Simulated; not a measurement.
# Br6Ru2, r2SCAN: a self-consistent calculation at fixed positions

Program: an electronic-structure code (development build), plane waves with its own PAW datasets. The cell is a known structure type with other elements put in, at an estimated volume. It was generated, and needn't be a real material.

## Input

Lengths are in Å, energies in eV and positions fractional. Keys for the starting density, mixing and convergence are left out.

```yaml
crystal:
  lattice:
    - [3.152696, 5.457607, 0.0]
    - [3.152696, -5.457607, 0.0]
    - [2.101518, 0.0, -6.034726]
  atoms:
    - { symbol: Br, position: [0.226, 0.226, 0.781] }
    - { symbol: Br, position: [0.774, 0.774, 0.219] }
    - { symbol: Br, position: [0.425, 0.075, 0.219] }
    - { symbol: Br, position: [0.925, 0.575, 0.781] }
    - { symbol: Br, position: [0.575, 0.925, 0.781] }
    - { symbol: Br, position: [0.075, 0.425, 0.219] }
    - { symbol: Ru, position: [0.167, 0.833, 0.0] }
    - { symbol: Ru, position: [0.833, 0.167, 0.0] }
kpoints:
  mp_grid: { grid: [4, 4, 3], shift: [0.5, 0.5, 0.0] }
magnetization:
  spin_polarized: false
scf:
  occupations: { method: fermi_dirac }
  lower_state_search: "off"
hamiltonian:
  pseudopotentials: { kind: paw }
  xc: r2scan
basis:
  ecutwfc: 500
```

## Result

- Free energy: -28541.5373 eV per cell, -3567.6922 eV per atom (its zero depends on the PAW datasets)
- Energy extrapolated to zero smearing: -28541.3759 eV per cell
- Valence electrons: 74
- k-points at the start of the run: 16
- Spin: not polarised

Electrons near each atom are the smooth valence density's integral over a sphere (radii in Å: Br 1.40, Ru 1.40). The spheres may overlap, only waves up to 11 Å⁻¹ are summed, and the values aren't ionic charges.

| Atom | Electrons |
|---|---|
| Br 1 | 6.20 |
| Br 2 | 6.20 |
| Br 3 | 6.21 |
| Br 4 | 6.21 |
| Br 5 | 6.21 |
| Br 6 | 6.21 |
| Ru 7 | 15.32 |
| Ru 8 | 15.32 |

Long-wave Fourier components of the smooth valence density, as the integral over the cell of the density times exp(-iG·r), in electrons:

| h k l | d, Å | Re | Im |
|---|---|---|---|
| 0 0 1 | 6.035 | 34.2 | 0.00 |
| 1 -1 0 | 5.458 | -15.4 | 0.00 |
| 0 1 0 | 5.227 | 14.7 | 0.00 |
| 1 0 0 | 5.227 | 14.7 | 0.00 |
| 0 1 1 | 4.675 | 13.6 | 0.00 |
| 1 0 1 | 4.675 | 13.6 | 0.00 |
| 1 -1 1 | 4.048 | -12.2 | 0.00 |
| 1 -1 -1 | 4.048 | -12.2 | 0.00 |
| 0 1 -1 | 3.485 | 10.3 | 0.00 |
| 1 0 -1 | 3.485 | 10.3 | 0.00 |
| 1 1 1 | 3.106 | 18.2 | 0.00 |
| 1 -2 0 | 3.105 | -18.9 | 0.00 |
| 2 -1 0 | 3.105 | -18.9 | 0.00 |
| 0 1 2 | 3.018 | 8.96 | 0.00 |

This state isn't known to be the ground state.
